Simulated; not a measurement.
# SnH3, r2SCAN: a self-consistent calculation at fixed positions

Program: an electronic-structure code (development build), plane waves with its own PAW datasets. The system is an isolated atom, molecule or cluster in a periodic box.

## Input

Lengths are in Å, energies in eV and positions fractional. Keys for the starting density, mixing and convergence are left out.

```yaml
crystal:
  lattice:
    - [11.100715, 0.0, 0.0]
    - [0.0, 9.8901, 0.0]
    - [0.0, 0.0, 10.754725]
  atoms:
    - { symbol: Sn, position: [0.501827463, 0.442036682, 0.506424965], spin: 1.0 }
    - { symbol: H, position: [0.376588876, 0.46844375, 0.598173403] }
    - { symbol: H, position: [0.623411124, 0.429215048, 0.593806775] }
    - { symbol: H, position: [0.515314544, 0.570784952, 0.401826597] }
kpoints:
  mp_grid: { grid: [1, 1, 1], shift: [0.0, 0.0, 0.0] }
magnetization:
  spin_polarized: true
scf:
  occupations: { method: fermi_dirac }
hamiltonian:
  pseudopotentials: { kind: paw }
  xc: r2scan
basis:
  ecutwfc: 500
```

## Result

- Free energy: -6084.0666 eV per cell, -1521.0167 eV per atom (its zero depends on the PAW datasets)
- Energy extrapolated to zero smearing: -6084.0666 eV per cell
- Valence electrons: 17
- k-points at the start of the run: 1
- Spin: collinear
- Total spin moment of the cell: about 1.0 μB

Electrons near each atom are the smooth valence density's integral over a sphere (radii in Å: Sn 1.40, H 0.66). The spheres may overlap, only waves up to 11 Å⁻¹ are summed, and the values aren't ionic charges. The spin moments are the program's own, from other spheres that don't overlap.

| Atom | Electrons | Spin moment, μB |
|---|---|---|
| Sn 1 | 12.47 | 0.02 |
| H 2 | 0.65 | 0.02 |
| H 3 | 0.68 | 0.02 |
| H 4 | 0.66 | 0.03 |

Long-wave Fourier components of the smooth valence density, as its integral over the cell times exp(-iG·r), in electrons:

| h k l | d, Å | Re | Im |
|---|---|---|---|
| 1 0 0 | 11.101 | -15.6 | 0.23 |
| 0 0 1 | 10.755 | -15.6 | 1.08 |
| 0 1 0 | 9.890 | -15.0 | -4.85 |
| 1 0 1 | 7.724 | 14.6 | -0.93 |
| 1 0 -1 | 7.724 | 14.4 | 0.49 |
| 1 1 0 | 7.384 | 14.0 | 4.30 |
| 1 -1 0 | 7.384 | 13.6 | -4.62 |
| 0 1 1 | 7.280 | 14.5 | 3.58 |
| 0 1 -1 | 7.280 | 13.0 | 5.60 |
| 1 1 1 | 6.088 | -13.7 | -3.31 |
| 1 1 -1 | 6.088 | -12.2 | -4.89 |
| 1 -1 1 | 6.088 | -12.1 | 4.97 |
| 1 -1 -1 | 6.088 | -13.2 | 3.85 |
| 2 0 0 | 5.550 | 12.5 | -0.42 |

This state isn't known to be the ground state.
